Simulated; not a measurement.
# MgPt2Be2, r2SCAN: a self-consistent calculation at fixed positions

Program: an electronic-structure code (development build), plane waves with its own PAW datasets. The cell is a known structure type with other elements put in, at an estimated volume. It was generated, and needn't be a real material.

## Input

Lengths are in Å, energies in eV and positions fractional. Keys for the starting density, mixing and convergence are left out.

```yaml
crystal:
  lattice:
    - [1.623824, 2.81254, 0.0]
    - [-1.623824, 2.81254, 0.0]
    - [0.0, 0.0, 5.591321]
  atoms:
    - { symbol: Mg, position: [0.0, 0.0, 0.0] }
    - { symbol: Pt, position: [0.33333, 0.33334, 0.2759] }
    - { symbol: Pt, position: [0.66667, 0.66666, 0.7241] }
    - { symbol: Be, position: [0.33333, 0.33334, 0.622] }
    - { symbol: Be, position: [0.66667, 0.66666, 0.378] }
kpoints:
  mp_grid: { grid: [6, 6, 3], shift: [0.0, 0.0, 0.5] }
magnetization:
  spin_polarized: false
scf:
  occupations: { method: fermi_dirac, width: 0.0216 }
  lower_state_search: "off"
hamiltonian:
  pseudopotentials: { kind: paw }
  xc: r2scan
basis:
  ecutwfc: 500
```

## Result

- Free energy: -27182.9511 eV per cell, -5436.5902 eV per atom (its zero depends on the PAW datasets)
- Energy extrapolated to zero smearing: -27182.9499 eV per cell
- Valence electrons: 50
- k-points at the start of the run: 17
- Spin: not polarised

Electrons near each atom are the smooth valence density's integral over a sphere (radii in Å: Mg 1.40, Pt 1.40, Be 1.31). The spheres may overlap, only waves up to 11 Å⁻¹ are summed, and the values aren't ionic charges.

| Atom | Electrons |
|---|---|
| Mg 1 | 10.09 |
| Pt 2 | 17.94 |
| Pt 3 | 17.94 |
| Be 4 | 4.97 |
| Be 5 | 4.97 |

Long-wave Fourier components of the smooth valence density, as its integral over the cell times exp(-iG·r), in electrons:

| h k l | d, Å | Re | Im |
|---|---|---|---|
| 0 0 1 | 5.591 | 1.69 | 0.00 |
| 0 1 0 | 2.812 | -3.94 | 0.00 |
| 1 0 0 | 2.812 | -3.94 | 0.00 |
| 1 1 0 | 2.812 | -3.94 | 0.00 |
| 0 0 2 | 2.796 | -12.4 | 0.00 |
| 0 1 1 | 2.513 | -6.65 | 0.00 |
| 0 1 -1 | 2.513 | 23.2 | 0.00 |
| 1 0 1 | 2.513 | -6.65 | 0.00 |
| 1 0 -1 | 2.513 | 23.2 | 0.00 |
| 1 1 1 | 2.513 | 23.2 | 0.00 |
| 1 1 -1 | 2.513 | -6.65 | 0.00 |
| 0 1 2 | 1.983 | 15.1 | 0.00 |
| 0 1 -2 | 1.983 | 8.28 | 0.00 |
| 1 0 2 | 1.983 | 15.1 | 0.00 |

This state isn't known to be the ground state.
